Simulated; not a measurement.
# Mn4Ge4Er4, PBE: a self-consistent calculation at fixed positions

Program: an electronic-structure code (development build), plane waves with its own PAW datasets. The cell is disordered. It was generated, and needn't be a real material.

## Input

Lengths are in Å, energies in eV and positions fractional. Keys for the starting density, mixing and convergence are left out.

```yaml
crystal:
  lattice:
    - [6.323995, 0.445285, -0.914283]
    - [-0.964241, 6.432555, 0.37151]
    - [-0.933507, 0.097215, 6.531969]
  atoms:
    - { symbol: Mn, position: [0.377242, 0.614791, 0.285144] }
    - { symbol: Mn, position: [0.957556, 0.275448, 0.551416] }
    - { symbol: Mn, position: [0.113909, 0.279525, 0.21185] }
    - { symbol: Mn, position: [0.788854, 0.536594, 0.771498] }
    - { symbol: Ge, position: [0.303065, 0.029775, 0.05553] }
    - { symbol: Ge, position: [0.174023, 0.609258, 0.768249] }
    - { symbol: Ge, position: [0.712744, 0.341456, 0.10491] }
    - { symbol: Ge, position: [0.185544, 0.941994, 0.511206] }
    - { symbol: Er, position: [0.854286, 0.667555, 0.351338] }
    - { symbol: Er, position: [0.589146, 0.007576, 0.445492] }
    - { symbol: Er, position: [0.855868, 0.950666, 0.932056] }
    - { symbol: Er, position: [0.406754, 0.275685, 0.727865] }
kpoints:
  mp_grid: { grid: [3, 3, 3], shift: [0.5, 0.0, 0.5] }
magnetization:
  spin_polarized: false
scf:
  occupations: { method: fermi_dirac }
  lower_state_search: "off"
hamiltonian:
  pseudopotentials: { kind: paw }
  xc: pbe
basis:
  ecutwfc: 420
```

## Result

- Free energy: -81112.4367 eV per cell, -6759.3697 eV per atom (its zero depends on the PAW datasets)
- Energy extrapolated to zero smearing: -81111.2378 eV per cell
- Valence electrons: 204
- k-points at the start of the run: 14
- Spin: not polarised

Electrons near each atom are the smooth valence density's integral over a sphere (radii in Å: Mn 1.40, Ge 1.40, Er 1.40). The spheres may overlap, only waves up to 11 Å⁻¹ are summed, and the values aren't ionic charges.

| Atom | Electrons |
|---|---|
| Mn 1 | 13.99 |
| Mn 2 | 14.31 |
| Mn 3 | 14.28 |
| Mn 4 | 14.31 |
| Ge 5 | 12.94 |
| Ge 6 | 12.85 |
| Ge 7 | 13.00 |
| Ge 8 | 13.02 |
| Er 9 | 20.20 |
| Er 10 | 20.21 |
| Er 11 | 20.03 |
| Er 12 | 20.18 |

Long-wave Fourier components of the smooth valence density, as its integral over the cell times exp(-iG·r), in electrons:

| h k l | d, Å | Re | Im |
|---|---|---|---|
| 0 1 0 | 6.475 | 4.70 | -12.6 |
| 0 0 1 | 6.319 | -15.2 | -2.12 |
| 1 0 0 | 6.137 | 11.8 | 6.28 |
| 1 0 -1 | 5.167 | 0.31 | 2.25 |
| 0 1 1 | 4.692 | 10.3 | -11.1 |
| 1 -1 0 | 4.600 | 0.25 | -15.7 |
| 0 1 -1 | 4.370 | -10.1 | -2.44 |
| 1 1 0 | 4.321 | -19.1 | 3.37 |
| 1 -1 -1 | 4.277 | 1.46 | -9.23 |
| 1 0 1 | 3.900 | 5.67 | 4.40 |
| 1 1 -1 | 3.837 | 42.4 | 2.57 |
| 1 1 1 | 3.347 | -6.08 | 10.5 |
| 1 -1 1 | 3.335 | 31.5 | -1.87 |
| 0 2 0 | 3.237 | 10.8 | -6.81 |

This state isn't known to be the ground state.
